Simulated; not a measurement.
# CoSe4GeCu2, r2SCAN: a self-consistent calculation at fixed positions

Program: an electronic-structure code (development build), plane waves with its own PAW datasets. The cell is a known structure type with other elements put in, then strained and with its atoms displaced. It was generated, and needn't be a real material.

## Input

Lengths are in Å, energies in eV and positions fractional. Keys for the starting density, mixing and convergence are left out.

```yaml
crystal:
  lattice:
    - [-0.124121, 5.802488, -0.025546]
    - [5.382004, -0.124121, -0.026298]
    - [2.655192, 2.864683, -5.621487]
  atoms:
    - { symbol: Co, position: [0.961547, 0.011768, 0.030333] }
    - { symbol: Se, position: [0.375186, 0.381367, 0.730409] }
    - { symbol: Se, position: [0.64983, 0.172257, 0.210003] }
    - { symbol: Se, position: [0.860065, 0.895839, 0.763842] }
    - { symbol: Se, position: [0.135868, 0.588977, 0.265905] }
    - { symbol: Ge, position: [0.532834, 0.524343, 0.964867] }
    - { symbol: Cu, position: [0.727078, 0.327564, 0.467245] }
    - { symbol: Cu, position: [0.251935, 0.74343, 0.458439] }
kpoints:
  mp_grid: { grid: [4, 4, 3], shift: [0.5, 0.5, 0.0] }
magnetization:
  spin_polarized: false
scf:
  occupations: { method: gaussian, width: 0.0639 }
  lower_state_search: "off"
hamiltonian:
  pseudopotentials: { kind: paw }
  xc: r2scan
basis:
  ecutwfc: 500
```

## Result

- Free energy: -44609.0190 eV per cell, -5576.1274 eV per atom (its zero depends on the PAW datasets)
- Energy extrapolated to zero smearing: -44609.0132 eV per cell
- Valence electrons: 133
- k-points at the start of the run: 24
- Spin: not polarised

Electrons near each atom are the smooth valence density's integral over a sphere (radii in Å: Co 1.39, Se 1.40, Ge 1.40, Cu 1.40). The spheres may overlap, only waves up to 11 Å⁻¹ are summed, and the values aren't ionic charges.

| Atom | Electrons |
|---|---|
| Co 1 | 16.56 |
| Se 2 | 15.18 |
| Se 3 | 15.35 |
| Se 4 | 15.14 |
| Se 5 | 15.38 |
| Ge 6 | 13.16 |
| Cu 7 | 18.78 |
| Cu 8 | 18.66 |

Long-wave Fourier components of the smooth valence density, as its integral over the cell times exp(-iG·r), in electrons:

| h k l | d, Å | Re | Im |
|---|---|---|---|
| 0 0 1 | 5.595 | -5.22 | -7.93 |
| 1 0 1 | 5.168 | 3.37 | 4.98 |
| 1 0 0 | 5.128 | 0.35 | 7.51 |
| 0 1 1 | 4.866 | 13.9 | -0.32 |
| 0 1 0 | 4.829 | -9.69 | -3.06 |
| 1 -1 0 | 4.033 | -4.57 | 0.39 |
| 1 1 1 | 3.858 | -6.70 | -5.46 |
| 1 -1 -1 | 3.273 | 48.3 | -39.8 |
| 1 -1 1 | 3.270 | 44.3 | 61.5 |
| 1 1 2 | 3.196 | 50.3 | -37.8 |
| 1 1 0 | 3.157 | 54.8 | 37.8 |
| 1 0 2 | 3.150 | 4.52 | 3.01 |
| 1 0 -1 | 3.124 | 5.52 | 15.4 |
| 0 1 2 | 3.079 | -11.9 | -8.06 |

This state isn't known to be the ground state.
